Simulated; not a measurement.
# CrF6Mg, PBE: a self-consistent calculation at fixed positions

Program: an electronic-structure code (development build), plane waves with its own PAW datasets. The cell is strained, with displaced atoms. It was generated, and needn't be a real material.

## Input

Lengths are in Å, energies in eV and positions fractional. Keys for the starting density, mixing and convergence are left out.

```yaml
crystal:
  lattice:
    - [5.135763, -0.070496, 0.002555]
    - [-2.628933, 4.408683, -0.001604]
    - [0.0429, -2.915944, 4.372253]
  atoms:
    - { symbol: Cr, position: [0.988642, 0.002598, 0.992339] }
    - { symbol: F, position: [0.224502, 0.878372, 0.749829] }
    - { symbol: F, position: [0.858324, 0.095855, 0.766572] }
    - { symbol: F, position: [0.652055, 0.519002, 0.762793] }
    - { symbol: F, position: [0.744196, 0.103491, 0.260814] }
    - { symbol: F, position: [0.125925, 0.916971, 0.258282] }
    - { symbol: F, position: [0.356706, 0.493001, 0.236322] }
    - { symbol: Mg, position: [0.505058, 0.020392, 0.505577] }
kpoints:
  mp_grid: { grid: [4, 5, 4], shift: [0.5, 0.5, 0.0] }
magnetization:
  spin_polarized: true
scf:
  occupations: { method: fermi_dirac, width: 0.0913 }
hamiltonian:
  pseudopotentials: { kind: paw }
  xc: pbe
total_charge: -2
basis:
  ecutwfc: 420
```

## Result

- Free energy: -10145.4134 eV per cell, -1268.1767 eV per atom (its zero depends on the PAW datasets)
- Energy extrapolated to zero smearing: -10145.3822 eV per cell
- Valence electrons: 68
- k-points at the start of the run: 40
- Spin: collinear
- Total spin moment of the cell: about 3.9 μB

Electrons near each atom are the smooth valence density's integral over a sphere (radii in Å: Cr 1.40, F 0.96, Mg 1.40). The spheres may overlap, only waves up to 11 Å⁻¹ are summed, and the values aren't ionic charges. The spin moments are the program's own, from other spheres that don't overlap.

| Atom | Electrons | Spin moment, μB |
|---|---|---|
| Cr 1 | 15.50 | 2.67 |
| F 2 | 6.84 | 0.05 |
| F 3 | 6.88 | 0.04 |
| F 4 | 6.86 | 0.04 |
| F 5 | 6.85 | 0.04 |
| F 6 | 6.82 | 0.02 |
| F 7 | 6.82 | 0.03 |
| Mg 8 | 10.36 | 0.01 |

Long-wave Fourier components of the smooth valence density, as its integral over the cell times exp(-iG·r), in electrons:

| h k l | d, Å | Re | Im |
|---|---|---|---|
| 0 0 1 | 4.372 | 4.10 | 0.77 |
| 1 -1 0 | 4.240 | 5.98 | 0.16 |
| 1 0 0 | 4.151 | 4.66 | 1.71 |
| 0 1 -1 | 4.148 | 4.50 | 0.50 |
| 1 -1 1 | 3.702 | 25.9 | 1.96 |
| 1 0 -1 | 3.638 | 24.2 | -0.42 |
| 0 1 0 | 3.638 | 25.3 | -0.58 |
| 1 -1 -1 | 2.645 | 10.2 | 2.26 |
| 1 0 1 | 2.625 | 9.37 | 1.67 |
| 0 1 -2 | 2.623 | 8.41 | -3.87 |
| 2 -1 0 | 2.567 | 2.50 | -0.31 |
| 1 -2 1 | 2.566 | 0.53 | 1.57 |
| 1 1 -1 | 2.505 | 2.68 | -1.36 |
| 1 -1 2 | 2.265 | -0.46 | 1.18 |

This state isn't known to be the ground state.
